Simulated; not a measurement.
# Er8H15, PBE: a self-consistent calculation at fixed positions

Program: an electronic-structure code (development build), plane waves with its own PAW datasets. The cell is a crystal's, with a point defect. It was generated, and needn't be a real material.

## Input

Lengths are in Å, energies in eV and positions fractional. Keys for the starting density, mixing and convergence are left out.

```yaml
crystal:
  lattice:
    - [-2.465645, 5.127848, 2.493222]
    - [4.943079, -0.09842, 5.195073]
    - [2.396492, 5.157115, -2.620909]
  atoms:
    - { symbol: Er, position: [0.98373, 0.990178, 0.996447] }
    - { symbol: Er, position: [0.998818, 0.488481, 0.006972] }
    - { symbol: Er, position: [0.511837, 0.501593, 0.486195] }
    - { symbol: Er, position: [0.498943, 0.76203, 0.006286] }
    - { symbol: Er, position: [0.490752, 0.982511, 0.503879] }
    - { symbol: Er, position: [0.501783, 0.239857, 0.979033] }
    - { symbol: Er, position: [0.008213, 0.249846, 0.494474] }
    - { symbol: Er, position: [0.006306, 0.758549, 0.476283] }
    - { symbol: H, position: [0.12738, 0.246065, 0.132645] }
    - { symbol: H, position: [0.608873, 0.760654, 0.616994] }
    - { symbol: H, position: [0.621886, 0.000176, 0.112427] }
    - { symbol: H, position: [0.60579, 0.253116, 0.65307] }
    - { symbol: H, position: [0.633889, 0.501351, 0.120727] }
    - { symbol: H, position: [0.137625, 0.494106, 0.616533] }
    - { symbol: H, position: [0.138859, 0.017258, 0.631706] }
    - { symbol: H, position: [0.374303, 0.74128, 0.377401] }
    - { symbol: H, position: [0.388596, 0.257484, 0.356467] }
    - { symbol: H, position: [0.874824, 0.00792, 0.384102] }
    - { symbol: H, position: [0.881448, 0.244901, 0.894896] }
    - { symbol: H, position: [0.857065, 0.503962, 0.365644] }
    - { symbol: H, position: [0.891097, 0.735574, 0.860511] }
    - { symbol: H, position: [0.371344, 0.496267, 0.895109] }
    - { symbol: H, position: [0.392281, 0.018899, 0.850538] }
kpoints:
  mp_grid: { grid: [3, 3, 3], shift: [0.0, 0.0, 0.5] }
magnetization:
  spin_polarized: false
scf:
  occupations: { method: fermi_dirac }
  lower_state_search: "off"
hamiltonian:
  pseudopotentials: { kind: paw }
  xc: pbe
total_charge: -1
basis:
  ecutwfc: 420
```

## Result

- Free energy: -96926.1878 eV per cell, -4214.1821 eV per atom (its zero depends on the PAW datasets)
- Energy extrapolated to zero smearing: -96924.1191 eV per cell
- Valence electrons: 192
- k-points at the start of the run: 14
- Spin: not polarised

Electrons near each atom are the smooth valence density's integral over a sphere (radii in Å: Er 1.40, H 0.66). The spheres may overlap, only waves up to 11 Å⁻¹ are summed, and the values aren't ionic charges.

| Atom | Electrons |
|---|---|
| Er 1 | 20.15 |
| Er 2 | 20.17 |
| Er 3 | 20.17 |
| Er 4 | 20.13 |
| Er 5 | 20.21 |
| Er 6 | 20.23 |
| Er 7 | 20.13 |
| Er 8 | 20.11 |
| H 9 | 0.72 |
| H 10 | 0.72 |
| H 11 | 0.73 |
| H 12 | 0.72 |
| H 13 | 0.71 |
| H 14 | 0.70 |
| H 15 | 0.72 |
| H 16 | 0.73 |
| H 17 | 0.70 |
| H 18 | 0.71 |
| H 19 | 0.72 |
| H 20 | 0.73 |
| H 21 | 0.70 |
| H 22 | 0.70 |
| H 23 | 0.74 |

Long-wave Fourier components of the smooth valence density, as its integral over the cell times exp(-iG·r), in electrons:

| h k l | d, Å | Re | Im |
|---|---|---|---|
| 0 1 0 | 7.160 | 3.71 | 0.87 |
| 0 0 1 | 5.833 | -0.39 | -2.71 |
| 1 0 0 | 5.794 | -1.11 | 1.26 |
| 1 0 1 | 5.141 | 0.42 | 0.09 |
| 0 1 -1 | 4.653 | -3.02 | -6.53 |
| 1 1 0 | 4.562 | -2.24 | -3.57 |
| 1 -1 0 | 4.448 | -0.88 | 2.17 |
| 0 1 1 | 4.402 | 5.78 | 0.55 |
| 1 -1 1 | 4.230 | -2.05 | 0.62 |
| 1 1 1 | 4.124 | -5.31 | 4.76 |
| 0 2 0 | 3.580 | 0.57 | 9.07 |
| 1 0 -1 | 3.524 | -0.69 | 7.15 |
| 1 1 -1 | 3.226 | -1.40 | 5.85 |
| 0 2 -1 | 3.131 | 0.13 | 0.02 |

This state isn't known to be the ground state.
